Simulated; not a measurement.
# LaIn3, r2SCAN: a self-consistent calculation at fixed positions

Program: an electronic-structure code (development build), plane waves with its own PAW datasets. The cell is a known structure type with other elements put in, then strained and with its atoms displaced. It was generated, and needn't be a real material.

## Input

Lengths are in Å, energies in eV and positions fractional. Keys for the starting density, mixing and convergence are left out.

```yaml
crystal:
  lattice:
    - [4.611041, 0.032937, -0.127315]
    - [0.032937, 4.519968, 0.020926]
    - [-0.127315, 0.020926, 4.735384]
  atoms:
    - { symbol: La, position: [0.019269, 0.973691, 0.00506] }
    - { symbol: In, position: [0.99051, 0.501835, 0.525031] }
    - { symbol: In, position: [0.452454, 0.985239, 0.471578] }
    - { symbol: In, position: [0.525026, 0.487475, 0.991622] }
kpoints:
  mp_grid: { grid: [4, 4, 4], shift: [0.0, 0.5, 0.0] }
magnetization:
  spin_polarized: false
scf:
  occupations: { method: fermi_dirac }
  lower_state_search: "off"
hamiltonian:
  pseudopotentials: { kind: paw }
  xc: r2scan
basis:
  ecutwfc: 500
```

## Result

- Free energy: -23101.9362 eV per cell, -5775.4841 eV per atom (its zero depends on the PAW datasets)
- Energy extrapolated to zero smearing: -23101.9044 eV per cell
- Valence electrons: 50
- k-points at the start of the run: 32
- Spin: not polarised

Electrons near each atom are the smooth valence density's integral over a sphere (radii in Å: La 1.40, In 1.40). The spheres may overlap, only waves up to 11 Å⁻¹ are summed, and the values aren't ionic charges.

| Atom | Electrons |
|---|---|
| La 1 | 8.36 |
| In 2 | 11.53 |
| In 3 | 11.54 |
| In 4 | 11.54 |

Long-wave Fourier components of the smooth valence density, as its integral over the cell times exp(-iG·r), in electrons:

| h k l | d, Å | Re | Im |
|---|---|---|---|
| 0 0 1 | 4.730 | -2.83 | 0.09 |
| 1 0 0 | 4.606 | -2.66 | -1.63 |
| 0 1 0 | 4.519 | -3.30 | 1.37 |
| 1 0 -1 | 3.393 | -3.28 | 0.51 |
| 0 1 1 | 3.284 | -3.40 | -4.03 |
| 0 1 -1 | 3.252 | -3.77 | 2.55 |
| 1 1 0 | 3.250 | -3.04 | -3.92 |
| 1 0 1 | 3.213 | -4.55 | 4.64 |
| 1 -1 0 | 3.202 | -3.86 | -5.33 |
| 1 1 -1 | 2.719 | 23.5 | 2.20 |
| 1 -1 -1 | 2.708 | 23.2 | -1.01 |
| 1 1 1 | 2.640 | 21.9 | 2.74 |
| 1 -1 1 | 2.598 | 21.8 | -0.19 |
| 0 0 2 | 2.365 | 19.4 | 0.72 |

This state isn't known to be the ground state.
